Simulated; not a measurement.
# GaN4, r2SCAN: a self-consistent calculation at fixed positions

Program: an electronic-structure code (development build), plane waves with its own PAW datasets. The cell is a known structure type with other elements put in, at an estimated volume. It was generated, and needn't be a real material.

## Input

Lengths are in Å, energies in eV and positions fractional. Keys for the starting density, mixing and convergence are left out.

```yaml
crystal:
  lattice:
    - [0.0, 3.743749, 0.0]
    - [3.743749, 0.0, 0.0]
    - [1.871874, 1.871874, -3.665176]
  atoms:
    - { symbol: Ga, position: [0.0, 0.0, 0.0] }
    - { symbol: "N", position: [0.237, 0.237, 0.526] }
    - { symbol: "N", position: [0.763, 0.763, 0.474] }
    - { symbol: "N", position: [0.5, 0.0, 0.0] }
    - { symbol: "N", position: [0.0, 0.5, 0.0] }
kpoints:
  mp_grid: { grid: [5, 5, 5], shift: [0.0, 0.0, 0.5] }
magnetization:
  spin_polarized: false
scf:
  occupations: { method: fermi_dirac }
  lower_state_search: "off"
hamiltonian:
  pseudopotentials: { kind: paw }
  xc: r2scan
basis:
  ecutwfc: 500
```

## Result

- Free energy: -5311.4425 eV per cell, -1062.2885 eV per atom (its zero depends on the PAW datasets)
- Energy extrapolated to zero smearing: -5311.3520 eV per cell
- Valence electrons: 33
- k-points at the start of the run: 18
- Spin: not polarised

Electrons near each atom are the smooth valence density's integral over a sphere (radii in Å: Ga 1.40, N 1.02). The spheres may overlap, only waves up to 11 Å⁻¹ are summed, and the values aren't ionic charges.

| Atom | Electrons |
|---|---|
| Ga 1 | 14.70 |
| N 2 | 4.41 |
| N 3 | 4.41 |
| N 4 | 4.53 |
| N 5 | 4.53 |

Long-wave Fourier components of the smooth valence density, as its integral over the cell times exp(-iG·r), in electrons:

| h k l | d, Å | Re | Im |
|---|---|---|---|
| 0 0 1 | 3.665 | 10.1 | 0.00 |
| 0 1 0 | 3.334 | 10.0 | 0.00 |
| 0 1 1 | 3.334 | 10.0 | 0.00 |
| 1 0 0 | 3.334 | 10.0 | 0.00 |
| 1 0 1 | 3.334 | 10.0 | 0.00 |
| 1 1 1 | 2.647 | 8.40 | 0.00 |
| 1 -1 0 | 2.647 | 8.40 | 0.00 |
| 1 -1 1 | 2.146 | -1.32 | 0.00 |
| 1 -1 -1 | 2.146 | -1.32 | 0.00 |
| 1 1 0 | 2.146 | -1.32 | 0.00 |
| 1 1 2 | 2.146 | -1.32 | 0.00 |
| 0 1 2 | 2.046 | 6.13 | 0.00 |
| 0 1 -1 | 2.046 | 6.13 | 0.00 |
| 1 0 2 | 2.046 | 6.13 | 0.00 |

This state isn't known to be the ground state.
